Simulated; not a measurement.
# SrAs2Pd2, PBE0: a self-consistent calculation at fixed positions

Program: an electronic-structure code (development build), plane waves with its own PAW datasets. The cell is a known structure type with other elements put in, at an estimated volume. It was generated, and needn't be a real material.

## Input

Lengths are in Å, energies in eV and positions fractional. Keys for the starting density, mixing and convergence are left out.

```yaml
crystal:
  lattice:
    - [0.0, 4.40860959, 0.0]
    - [4.40860959, 0.0, 0.0]
    - [2.2043048, 2.2043048, -5.26495004]
  atoms:
    - { symbol: Sr, position: [0.0, 0.0, 0.0] }
    - { symbol: As, position: [0.385, 0.385, 0.23] }
    - { symbol: As, position: [0.615, 0.615, 0.77] }
    - { symbol: Pd, position: [0.75, 0.25, 0.5], spin: 1.0 }
    - { symbol: Pd, position: [0.25, 0.75, 0.5], spin: 1.0 }
kpoints:
  mp_grid: { grid: [3, 3, 2], shift: [0, 0, 0] }
magnetization:
  spin_polarized: true
scf:
  occupations: { method: fermi_dirac }
hamiltonian:
  pseudopotentials: { kind: paw }
  xc: pbe0
basis:
  ecutwfc: 420
```

## Result

The hybrid ran on the mesh above. Its free energy and density were then corrected to a 5×5×4 mesh, by adding the change that a PBE run showed between the two meshes.

- Free energy: -27214.6848 eV per cell, -5442.9370 eV per atom (its zero depends on the PAW datasets)
- Valence electrons: 76
- k-points at the start of the run: 8
- Spin: collinear
- Total spin moment of the cell: about 0.2 μB

Electrons near each atom are the smooth valence density's integral over a sphere (radii in Å: Sr 1.40, As 1.40, Pd 1.40). The spheres may overlap, only waves up to 11 Å⁻¹ are summed, and the values aren't ionic charges. The spin moments are the program's own, from other spheres that don't overlap.

| Atom | Electrons | Spin moment, μB |
|---|---|---|
| Sr 1 | 8.03 | 0.01 |
| As 2 | 14.15 | 0.02 |
| As 3 | 14.15 | 0.02 |
| Pd 4 | 17.35 | 0.05 |
| Pd 5 | 17.35 | 0.05 |

Long-wave Fourier components of the smooth valence density, as its integral over the cell times exp(-iG·r), in electrons:

| h k l | d, Å | Re | Im |
|---|---|---|---|
| 0 0 1 | 5.265 | -20.5 | 0.00 |
| 0 1 0 | 4.067 | -11.5 | 0.00 |
| 0 1 1 | 4.067 | -11.5 | 0.00 |
| 1 0 0 | 4.067 | -11.5 | 0.00 |
| 1 0 1 | 4.067 | -11.5 | 0.00 |
| 1 1 1 | 3.117 | 1.20 | 0.00 |
| 1 -1 0 | 3.117 | 1.17 | 0.00 |
| 0 1 2 | 2.746 | 14.7 | 0.00 |
| 0 1 -1 | 2.746 | 14.7 | 0.00 |
| 1 0 2 | 2.746 | 14.7 | 0.00 |
| 1 0 -1 | 2.746 | 14.7 | 0.00 |
| 1 1 0 | 2.682 | 27.5 | 0.00 |
| 1 1 2 | 2.682 | 27.5 | 0.00 |
| 1 -1 1 | 2.682 | 27.5 | 0.00 |

This state isn't known to be the ground state.
